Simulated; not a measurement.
# Os2S8Lu4, a composed functional: a self-consistent calculation at fixed positions

Program: an electronic-structure code (development build), plane waves with its own PAW datasets. The cell is a known structure type with other elements put in, then strained and with its atoms displaced. It was generated, and needn't be a real material.

## Input

Lengths are in Å, energies in eV and positions fractional. Keys for the starting density, mixing and convergence are left out.

```yaml
crystal:
  lattice:
    - [0.173204, 5.355877, 5.315936]
    - [5.427428, -0.037255, 5.526395]
    - [5.261452, 5.40036, 0.128721]
  atoms:
    - { symbol: Os, position: [0.028106, 0.951174, 0.996504] }
    - { symbol: Os, position: [0.266039, 0.244461, 0.244362] }
    - { symbol: S, position: [0.367963, 0.367617, 0.407382] }
    - { symbol: S, position: [0.383097, 0.867504, 0.8633] }
    - { symbol: S, position: [0.381384, 0.355139, 0.863646] }
    - { symbol: S, position: [0.852818, 0.39707, 0.839689] }
    - { symbol: S, position: [0.92833, 0.350772, 0.350588] }
    - { symbol: S, position: [0.875272, 0.857901, 0.884246] }
    - { symbol: S, position: [0.387535, 0.873586, 0.347973] }
    - { symbol: S, position: [0.871246, 0.851254, 0.386077] }
    - { symbol: Lu, position: [0.601123, 0.624533, 0.629566] }
    - { symbol: Lu, position: [0.118085, 0.662616, 0.610646] }
    - { symbol: Lu, position: [0.632806, 0.629298, 0.115913] }
    - { symbol: Lu, position: [0.59854, 0.130658, 0.647969] }
kpoints:
  mp_grid: { grid: [3, 3, 3], shift: [0.5, 0.0, 0.5] }
magnetization:
  spin_polarized: false
scf:
  occupations: { method: fermi_dirac }
  lower_state_search: "off"
hamiltonian:
  pseudopotentials: { kind: paw }
  xc: { exchange: { rpbe: 0.45, slater: 0.55 }, correlation: pbe }
basis:
  ecutwfc: 420
```

## Result

- Free energy: -87657.3958 eV per cell, -6261.2426 eV per atom (its zero depends on the PAW datasets)
- Energy extrapolated to zero smearing: -87657.2171 eV per cell
- Valence electrons: 180
- k-points at the start of the run: 14
- Spin: not polarised

Electrons near each atom are the smooth valence density's integral over a sphere (radii in Å: Os 1.40, S 1.32, Lu 1.40). The spheres may overlap, only waves up to 11 Å⁻¹ are summed, and the values aren't ionic charges.

| Atom | Electrons |
|---|---|
| Os 1 | 14.92 |
| Os 2 | 15.12 |
| S 3 | 5.42 |
| S 4 | 5.73 |
| S 5 | 5.61 |
| S 6 | 5.30 |
| S 7 | 5.70 |
| S 8 | 5.64 |
| S 9 | 5.55 |
| S 10 | 5.44 |
| Lu 11 | 23.05 |
| Lu 12 | 23.06 |
| Lu 13 | 23.01 |
| Lu 14 | 23.12 |

Long-wave Fourier components of the smooth valence density, as its integral over the cell times exp(-iG·r), in electrons:

| h k l | d, Å | Re | Im |
|---|---|---|---|
| 0 1 0 | 6.321 | -14.6 | 25.7 |
| 1 1 1 | 6.264 | -21.7 | -11.7 |
| 0 0 1 | 6.060 | -15.7 | 21.1 |
| 1 0 0 | 5.994 | -22.4 | 11.2 |
| 1 0 1 | 5.396 | -1.98 | -1.47 |
| 1 1 0 | 5.348 | -0.41 | 2.26 |
| 0 1 1 | 5.250 | -0.09 | 3.00 |
| 1 2 1 | 3.872 | 19.7 | -2.10 |
| 0 1 -1 | 3.828 | 20.9 | -0.65 |
| 2 1 1 | 3.770 | 22.3 | -0.54 |
| 1 1 2 | 3.767 | 21.2 | -0.18 |
| 1 -1 0 | 3.759 | 21.9 | -13.5 |
| 1 0 -1 | 3.632 | 20.3 | 10.6 |
| 1 2 0 | 3.294 | 28.4 | 47.4 |

This state isn't known to be the ground state.
